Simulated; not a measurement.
# Lu3Mg3Pt3, a composed functional: a self-consistent calculation at fixed positions

Program: an electronic-structure code (development build), plane waves with its own PAW datasets. The cell is a known structure type with other elements put in, at an estimated volume. It was generated, and needn't be a real material.

## Input

Lengths are in Å, energies in eV and positions fractional. Keys for the starting density, mixing and convergence are left out.

```yaml
crystal:
  lattice:
    - [7.376551, 0.0, 0.0]
    - [-3.688275, 6.388285, 0.0]
    - [0.0, 0.0, 4.046053]
  atoms:
    - { symbol: Lu, position: [0.5862, 0.0, 0.0] }
    - { symbol: Lu, position: [0.4138, 0.4138, 0.0] }
    - { symbol: Lu, position: [0.0, 0.5862, 0.0] }
    - { symbol: Mg, position: [0.2391, 0.0, 0.5] }
    - { symbol: Mg, position: [0.7609, 0.7609, 0.5] }
    - { symbol: Mg, position: [0.0, 0.2391, 0.5] }
    - { symbol: Pt, position: [0.0, 0.0, 0.0] }
    - { symbol: Pt, position: [0.6667, 0.3333, 0.5] }
    - { symbol: Pt, position: [0.3333, 0.6667, 0.5] }
kpoints:
  mp_grid: { grid: [3, 3, 5], shift: [0.0, 0.0, 0.0] }
magnetization:
  spin_polarized: false
scf:
  occupations: { method: fermi_dirac }
  lower_state_search: "off"
hamiltonian:
  pseudopotentials: { kind: paw }
  xc: { exchange: { pbe: 0.36, rpbe: 0.64 }, correlation: pbe }
basis:
  ecutwfc: 420
```

## Result

- Free energy: -87601.5381 eV per cell, -9733.5042 eV per atom (its zero depends on the PAW datasets)
- Energy extrapolated to zero smearing: -87601.4118 eV per cell
- Valence electrons: 159
- k-points at the start of the run: 12
- Spin: not polarised

Electrons near each atom are the smooth valence density's integral over a sphere (radii in Å: Lu 1.40, Mg 1.40, Pt 1.40). The spheres may overlap, only waves up to 11 Å⁻¹ are summed, and the values aren't ionic charges.

| Atom | Electrons |
|---|---|
| Lu 1 | 22.78 |
| Lu 2 | 22.78 |
| Lu 3 | 22.78 |
| Mg 4 | 9.13 |
| Mg 5 | 9.12 |
| Mg 6 | 9.13 |
| Pt 7 | 17.09 |
| Pt 8 | 16.98 |
| Pt 9 | 16.98 |

Long-wave Fourier components of the smooth valence density, as its integral over the cell times exp(-iG·r), in electrons:

| h k l | d, Å | Re | Im |
|---|---|---|---|
| 1 0 0 | 6.388 | -5.81 | 0.00 |
| 0 1 0 | 6.388 | -5.81 | 0.00 |
| 1 -1 0 | 6.388 | -5.82 | 0.00 |
| 0 0 1 | 4.046 | 21.8 | 0.00 |
| 1 1 0 | 3.688 | 8.16 | 22.1 |
| 2 -1 0 | 3.688 | 8.16 | -22.1 |
| 1 -2 0 | 3.688 | 8.16 | 22.1 |
| 1 0 1 | 3.418 | 2.67 | 0.00 |
| 1 0 -1 | 3.418 | 2.67 | 0.00 |
| 0 1 1 | 3.418 | 2.67 | 0.00 |
| 0 1 -1 | 3.418 | 2.67 | 0.00 |
| 1 -1 1 | 3.418 | 2.68 | 0.00 |
| 1 -1 -1 | 3.418 | 2.68 | 0.00 |
| 2 0 0 | 3.194 | 27.2 | 0.00 |

This state isn't known to be the ground state.
